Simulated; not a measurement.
# I6Si2, PBE with spin-orbit coupling: a self-consistent calculation at fixed positions

Program: an electronic-structure code (development build), plane waves with its own PAW datasets. The cell is strained, with displaced atoms. It was generated, and needn't be a real material.

## Input

Lengths are in Å, energies in eV and positions fractional. Keys for the starting density, mixing and convergence are left out.

```yaml
crystal:
  lattice:
    - [7.121319, -0.062461, 0.061705]
    - [-3.614753, 6.13453, -0.003036]
    - [-3.514933, 2.098852, 7.224437]
  atoms:
    - { symbol: I, position: [0.761009, 0.903175, 0.260549] }
    - { symbol: I, position: [0.101783, 0.586153, 0.277881] }
    - { symbol: I, position: [0.442652, 0.259536, 0.256894] }
    - { symbol: I, position: [0.239688, 0.092568, 0.740726] }
    - { symbol: I, position: [0.921629, 0.402542, 0.747016] }
    - { symbol: I, position: [0.583659, 0.746985, 0.746433] }
    - { symbol: Si, position: [0.059259, 0.949805, 0.159431] }
    - { symbol: Si, position: [0.930016, 0.03411, 0.838902] }
kpoints:
  mp_grid: { grid: [3, 3, 3], shift: [0.5, 0.5, 0.0] }
magnetization:
  noncollinear: true
  spin_orbit: true
scf:
  occupations: { method: fermi_dirac }
hamiltonian:
  pseudopotentials: { kind: paw_fr }
  xc: pbe
basis:
  ecutwfc: 420
```

## Result

- Free energy: -46369.8314 eV per cell, -5796.2289 eV per atom (its zero depends on the PAW datasets)
- Energy extrapolated to zero smearing: -46369.8314 eV per cell
- Valence electrons: 110
- k-points at the start of the run: 14
- Spin: spinor wavefunctions, with every site's spin moment under 0.01 μB

Electrons near each atom are the smooth valence density's integral over a sphere (radii in Å: I 1.40, Si 1.40). The spheres may overlap, only waves up to 11 Å⁻¹ are summed, and the values aren't ionic charges.

| Atom | Electrons |
|---|---|
| I 1 | 15.13 |
| I 2 | 15.11 |
| I 3 | 15.08 |
| I 4 | 15.13 |
| I 5 | 15.13 |
| I 6 | 15.17 |
| Si 7 | 3.49 |
| Si 8 | 3.71 |

Long-wave Fourier components of the smooth valence density, as its integral over the cell times exp(-iG·r), in electrons:

| h k l | d, Å | Re | Im |
|---|---|---|---|
| 0 0 1 | 7.245 | -2.45 | 0.23 |
| 1 -1 -1 | 5.944 | 9.64 | -1.24 |
| 1 0 0 | 5.906 | 5.33 | 0.51 |
| 0 1 0 | 5.861 | 3.88 | -0.30 |
| 1 -1 0 | 5.408 | 6.38 | 1.90 |
| 0 1 1 | 5.342 | 7.54 | 0.48 |
| 1 0 -1 | 5.277 | 1.59 | -0.84 |
| 1 0 1 | 4.099 | 0.23 | 3.17 |
| 1 -1 -2 | 4.065 | -0.56 | 1.75 |
| 0 1 -1 | 4.039 | -0.70 | -1.81 |
| 0 0 2 | 3.623 | -70.0 | 4.22 |
| 1 -1 1 | 3.577 | -1.82 | 0.86 |
| 2 -1 -1 | 3.560 | -34.5 | 3.05 |
| 1 -2 -1 | 3.560 | -32.1 | 1.32 |

This state isn't known to be the ground state.
